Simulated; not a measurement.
# YNb6Sn6, r2SCAN: a self-consistent calculation at fixed positions

Program: an electronic-structure code (development build), plane waves with its own PAW datasets. The cell matches entry 4328405 of the Crystallography Open Database, at 0.971 times its volume per atom.

## Input

Lengths are in Å, energies in eV and positions fractional. Keys for the starting density, mixing and convergence are left out.

```yaml
crystal:
  lattice:
    - [2.846663, 4.930562, 0.0]
    - [-2.846663, 4.930562, 0.0]
    - [0.0, 0.0, 9.406988]
  atoms:
    - { symbol: "Y", position: [0.0, 0.0, 0.5] }
    - { symbol: Nb, position: [0.5, 0.5, 0.25074] }
    - { symbol: Nb, position: [0.5, 0.0, 0.25074] }
    - { symbol: Nb, position: [0.0, 0.5, 0.25074] }
    - { symbol: Nb, position: [0.0, 0.5, 0.74926] }
    - { symbol: Nb, position: [0.5, 0.0, 0.74926] }
    - { symbol: Nb, position: [0.5, 0.5, 0.74926] }
    - { symbol: Sn, position: [0.0, 0.0, 0.17046] }
    - { symbol: Sn, position: [0.0, 0.0, 0.82954] }
    - { symbol: Sn, position: [0.6667, 0.6666, 0.0] }
    - { symbol: Sn, position: [0.3334, 0.3333, 0.0] }
    - { symbol: Sn, position: [0.6667, 0.6666, 0.5] }
    - { symbol: Sn, position: [0.3334, 0.3333, 0.5] }
kpoints:
  mp_grid: { grid: [4, 4, 2], shift: [0.0, 0.0, 0.0] }
magnetization:
  spin_polarized: false
scf:
  occupations: { method: fermi_dirac }
  lower_state_search: "off"
hamiltonian:
  pseudopotentials: { kind: paw }
  xc: r2scan
basis:
  ecutwfc: 500
```

## Result

- Free energy: -67477.7289 eV per cell, -5190.5945 eV per atom (its zero depends on the PAW datasets)
- Energy extrapolated to zero smearing: -67477.6577 eV per cell
- Valence electrons: 173
- k-points at the start of the run: 14
- Spin: not polarised

Electrons near each atom are the smooth valence density's integral over a sphere (radii in Å: Y 1.40, Nb 1.40, Sn 1.40). The spheres may overlap, only waves up to 11 Å⁻¹ are summed, and the values aren't ionic charges.

| Atom | Electrons |
|---|---|
| Y 1 | 8.85 |
| Nb 2 | 11.47 |
| Nb 3 | 11.47 |
| Nb 4 | 11.47 |
| Nb 5 | 11.47 |
| Nb 6 | 11.47 |
| Nb 7 | 11.47 |
| Sn 8 | 12.44 |
| Sn 9 | 12.44 |
| Sn 10 | 12.48 |
| Sn 11 | 12.48 |
| Sn 12 | 12.58 |
| Sn 13 | 12.58 |

Long-wave Fourier components of the smooth valence density, as its integral over the cell times exp(-iG·r), in electrons:

| h k l | d, Å | Re | Im |
|---|---|---|---|
| 0 0 1 | 9.407 | 2.20 | 0.00 |
| 0 1 0 | 4.931 | -12.0 | -0.01 |
| 1 0 0 | 4.931 | -12.0 | 0.01 |
| 1 1 0 | 4.931 | -12.0 | 0.00 |
| 0 0 2 | 4.704 | -19.1 | 0.00 |
| 0 1 1 | 4.367 | 2.82 | 0.00 |
| 0 1 -1 | 4.367 | 2.82 | 0.00 |
| 1 0 1 | 4.367 | 2.82 | 0.00 |
| 1 0 -1 | 4.367 | 2.82 | 0.00 |
| 1 1 1 | 4.367 | 2.82 | 0.00 |
| 1 1 -1 | 4.367 | 2.82 | 0.00 |
| 0 1 2 | 3.403 | -6.42 | -0.01 |
| 0 1 -2 | 3.403 | -6.42 | -0.01 |
| 1 0 2 | 3.403 | -6.42 | 0.01 |

This state isn't known to be the ground state.
